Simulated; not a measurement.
# Zn2S12, PBE: a self-consistent calculation at fixed positions

Program: an electronic-structure code (development build), plane waves with its own PAW datasets. The cell is a known structure type with other elements put in, then strained and with its atoms displaced. It was generated, and needn't be a real material.

## Input

Lengths are in Å, energies in eV and positions fractional. Keys for the starting density, mixing and convergence are left out.

```yaml
crystal:
  lattice:
    - [0.010457, 5.306136, 5.179374]
    - [5.154402, 0.037683, 5.152149]
    - [5.260412, 5.38492, -0.068328]
  atoms:
    - { symbol: Zn, position: [0.006978, 0.037061, 0.001642] }
    - { symbol: Zn, position: [0.283628, 0.215656, 0.234789] }
    - { symbol: S, position: [0.600888, 0.592125, 0.650149] }
    - { symbol: S, position: [0.122075, 0.64466, 0.60543] }
    - { symbol: S, position: [0.662781, 0.589815, 0.120815] }
    - { symbol: S, position: [0.610861, 0.166579, 0.587435] }
    - { symbol: S, position: [0.40396, 0.36053, 0.425458] }
    - { symbol: S, position: [0.375237, 0.873574, 0.889667] }
    - { symbol: S, position: [0.370133, 0.366234, 0.853255] }
    - { symbol: S, position: [0.911352, 0.371197, 0.86573] }
    - { symbol: S, position: [0.866888, 0.409861, 0.349848] }
    - { symbol: S, position: [0.841738, 0.857697, 0.889608] }
    - { symbol: S, position: [0.373489, 0.817029, 0.341765] }
    - { symbol: S, position: [0.876542, 0.871339, 0.410449] }
kpoints:
  mp_grid: { grid: [3, 3, 3], shift: [0.5, 0.0, 0.0] }
magnetization:
  spin_polarized: false
scf:
  occupations: { method: fermi_dirac, width: 0.1115 }
  lower_state_search: "off"
hamiltonian:
  pseudopotentials: { kind: paw }
  xc: pbe
basis:
  ecutwfc: 420
```

## Result

- Free energy: -17455.7440 eV per cell, -1246.8389 eV per atom (its zero depends on the PAW datasets)
- Energy extrapolated to zero smearing: -17455.5880 eV per cell
- Valence electrons: 96
- k-points at the start of the run: 14
- Spin: not polarised

Electrons near each atom are the smooth valence density's integral over a sphere (radii in Å: Zn 1.40, S 1.32). The spheres may overlap, only waves up to 11 Å⁻¹ are summed, and the values aren't ionic charges.

| Atom | Electrons |
|---|---|
| Zn 1 | 11.63 |
| Zn 2 | 11.08 |
| S 3 | 4.96 |
| S 4 | 5.19 |
| S 5 | 5.17 |
| S 6 | 5.40 |
| S 7 | 5.50 |
| S 8 | 5.13 |
| S 9 | 5.20 |
| S 10 | 5.42 |
| S 11 | 5.15 |
| S 12 | 5.11 |
| S 13 | 5.28 |
| S 14 | 5.16 |

Long-wave Fourier components of the smooth valence density, as its integral over the cell times exp(-iG·r), in electrons:

| h k l | d, Å | Re | Im |
|---|---|---|---|
| 0 0 1 | 6.150 | 4.37 | -3.67 |
| 1 1 1 | 6.043 | -3.78 | -5.40 |
| 1 0 0 | 6.030 | 1.27 | -3.80 |
| 0 1 0 | 5.986 | 2.25 | -6.29 |
| 1 0 1 | 5.326 | 3.47 | 0.11 |
| 0 1 1 | 5.201 | 3.83 | -5.11 |
| 1 1 0 | 5.199 | 0.88 | -2.63 |
| 1 1 2 | 3.762 | 18.2 | 4.48 |
| 0 1 -1 | 3.734 | 17.9 | 0.55 |
| 1 0 -1 | 3.711 | 17.9 | -1.85 |
| 2 1 1 | 3.706 | 17.8 | -4.16 |
| 1 -1 0 | 3.680 | 17.4 | -4.91 |
| 1 2 1 | 3.644 | 18.1 | -5.15 |
| 1 0 2 | 3.229 | 11.8 | 12.2 |

This state isn't known to be the ground state.
